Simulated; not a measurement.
# N8Be4Te4, a composed functional: a self-consistent calculation at fixed positions

Program: an electronic-structure code (development build), plane waves with its own PAW datasets. The cell is a known structure type with other elements put in, at an estimated volume. It was generated, and needn't be a real material.

## Input

Lengths are in Å, energies in eV and positions fractional. Keys for the starting density, mixing and convergence are left out.

```yaml
crystal:
  lattice:
    - [5.647289, 0.0, 0.0]
    - [0.0, 6.520991, 0.0]
    - [0.0, 0.0, 5.303482]
  atoms:
    - { symbol: "N", position: [0.083, 0.125, 0.376] }
    - { symbol: "N", position: [0.917, 0.875, 0.876] }
    - { symbol: "N", position: [0.417, 0.625, 0.876] }
    - { symbol: "N", position: [0.583, 0.375, 0.376] }
    - { symbol: Be, position: [0.083, 0.625, 0.0] }
    - { symbol: Be, position: [0.917, 0.375, 0.5] }
    - { symbol: Be, position: [0.417, 0.125, 0.5] }
    - { symbol: Be, position: [0.583, 0.875, 0.0] }
    - { symbol: "N", position: [0.083, 0.625, 0.376] }
    - { symbol: "N", position: [0.917, 0.375, 0.876] }
    - { symbol: "N", position: [0.417, 0.125, 0.876] }
    - { symbol: "N", position: [0.583, 0.875, 0.376] }
    - { symbol: Te, position: [0.083, 0.125, 0.0] }
    - { symbol: Te, position: [0.917, 0.875, 0.5] }
    - { symbol: Te, position: [0.417, 0.625, 0.5] }
    - { symbol: Te, position: [0.583, 0.375, 0.0] }
kpoints:
  mp_grid: { grid: [3, 3, 4], shift: [0.0, 0.0, 0.0] }
magnetization:
  spin_polarized: false
scf:
  occupations: { method: fermi_dirac }
  lower_state_search: "off"
hamiltonian:
  pseudopotentials: { kind: paw }
  xc: { exchange: slater, correlation: none }
basis:
  ecutwfc: 420
```

## Result

- Free energy: -29964.2170 eV per cell, -1872.7636 eV per atom (its zero depends on the PAW datasets)
- Energy extrapolated to zero smearing: -29964.1594 eV per cell
- Valence electrons: 112
- k-points at the start of the run: 12
- Spin: not polarised

Electrons near each atom are the smooth valence density's integral over a sphere (radii in Å: N 1.02, Be 1.31, Te 1.40). The spheres may overlap, only waves up to 11 Å⁻¹ are summed, and the values aren't ionic charges.

| Atom | Electrons |
|---|---|
| N 1 | 4.97 |
| N 2 | 4.97 |
| N 3 | 4.97 |
| N 4 | 4.97 |
| Be 5 | 1.96 |
| Be 6 | 1.96 |
| Be 7 | 1.96 |
| Be 8 | 1.96 |
| N 9 | 4.96 |
| N 10 | 4.96 |
| N 11 | 4.96 |
| N 12 | 4.96 |
| Te 13 | 14.78 |
| Te 14 | 14.78 |
| Te 15 | 14.78 |
| Te 16 | 14.78 |

Long-wave Fourier components of the smooth valence density, as its integral over the cell times exp(-iG·r), in electrons:

| h k l | d, Å | Re | Im |
|---|---|---|---|
| 1 1 0 | 4.269 | 26.3 | 0.00 |
| 1 -1 0 | 4.269 | 26.3 | 0.00 |
| 0 1 1 | 4.114 | -0.02 | -29.9 |
| 0 1 -1 | 4.114 | 0.02 | -29.9 |
| 1 1 1 | 3.325 | 0.06 | -13.2 |
| 1 1 -1 | 3.325 | -0.06 | -13.2 |
| 1 -1 1 | 3.325 | 0.06 | -13.2 |
| 1 -1 -1 | 3.325 | -0.06 | -13.2 |
| 1 2 0 | 2.824 | -31.2 | 0.00 |
| 1 -2 0 | 2.824 | 31.2 | 0.00 |
| 2 0 0 | 2.824 | 31.6 | 0.00 |
| 0 0 2 | 2.652 | 34.7 | 24.5 |
| 2 1 0 | 2.591 | -19.1 | 0.00 |
| 2 -1 0 | 2.591 | 19.1 | 0.00 |

This state isn't known to be the ground state.
